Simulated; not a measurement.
# O4K2F2S2, a composed functional: a self-consistent calculation at fixed positions

Program: an electronic-structure code (development build), plane waves with its own PAW datasets. The cell is disordered. It was generated, and needn't be a real material.

## Input

Lengths are in Å, energies in eV and positions fractional. Keys for the starting density, mixing and convergence are left out.

```yaml
crystal:
  lattice:
    - [5.377623, 0.014279, 0.023587]
    - [-0.535659, 5.267816, 0.581125]
    - [-0.771474, -0.182729, 6.82782]
  atoms:
    - { symbol: O, position: [0.859646, 0.26682, 0.908072] }
    - { symbol: O, position: [0.871895, 0.658152, 0.725372] }
    - { symbol: O, position: [0.816649, 0.562266, 0.07946] }
    - { symbol: O, position: [0.021535, 0.988577, 0.80756] }
    - { symbol: K, position: [0.364036, 0.452481, 0.806953] }
    - { symbol: K, position: [0.471175, 0.004163, 0.405468] }
    - { symbol: F, position: [0.89734, 0.18253, 0.189304] }
    - { symbol: F, position: [0.992484, 0.160142, 0.53423] }
    - { symbol: S, position: [0.196763, 0.495698, 0.238655] }
    - { symbol: S, position: [0.81339, 0.535022, 0.415518] }
kpoints:
  mp_grid: { grid: [4, 4, 3], shift: [0.0, 0.0, 0.5] }
magnetization:
  spin_polarized: false
scf:
  occupations: { method: fermi_dirac, width: 0.0318 }
  lower_state_search: "off"
hamiltonian:
  pseudopotentials: { kind: paw }
  xc: { exchange: r2scan, correlation: pbe }
basis:
  ecutwfc: 500
```

## Result

- Free energy: -8769.4429 eV per cell, -876.9443 eV per atom (its zero depends on the PAW datasets)
- Energy extrapolated to zero smearing: -8769.4211 eV per cell
- Valence electrons: 68
- k-points at the start of the run: 26
- Spin: not polarised

Electrons near each atom are the smooth valence density's integral over a sphere (radii in Å: O 0.95, K 1.40, F 0.96, S 1.32). The spheres may overlap, only waves up to 11 Å⁻¹ are summed, and the values aren't ionic charges.

| Atom | Electrons |
|---|---|
| O 1 | 5.17 |
| O 2 | 5.25 |
| O 3 | 5.27 |
| O 4 | 5.17 |
| K 5 | 7.81 |
| K 6 | 7.82 |
| F 7 | 6.57 |
| F 8 | 6.56 |
| S 9 | 4.91 |
| S 10 | 4.83 |

Long-wave Fourier components of the smooth valence density, as its integral over the cell times exp(-iG·r), in electrons:

| h k l | d, Å | Re | Im |
|---|---|---|---|
| 0 0 1 | 6.809 | -0.81 | 1.78 |
| 1 0 0 | 5.325 | 18.3 | 9.88 |
| 0 1 0 | 5.283 | -5.41 | -11.2 |
| 1 0 -1 | 4.414 | 1.69 | 0.29 |
| 0 1 1 | 4.354 | -12.3 | -2.68 |
| 0 1 -1 | 4.014 | -6.11 | 0.42 |
| 1 0 1 | 4.005 | 6.40 | 7.05 |
| 1 -1 0 | 3.928 | 1.09 | 4.97 |
| 1 -1 -1 | 3.622 | -2.40 | -13.7 |
| 1 1 0 | 3.595 | 2.19 | -8.69 |
| 0 0 2 | 3.405 | -6.11 | 6.74 |
| 1 -1 1 | 3.218 | 4.98 | 13.1 |
| 1 1 -1 | 3.193 | 12.3 | -3.33 |
| 1 1 1 | 3.166 | 1.72 | 7.98 |

This state isn't known to be the ground state.
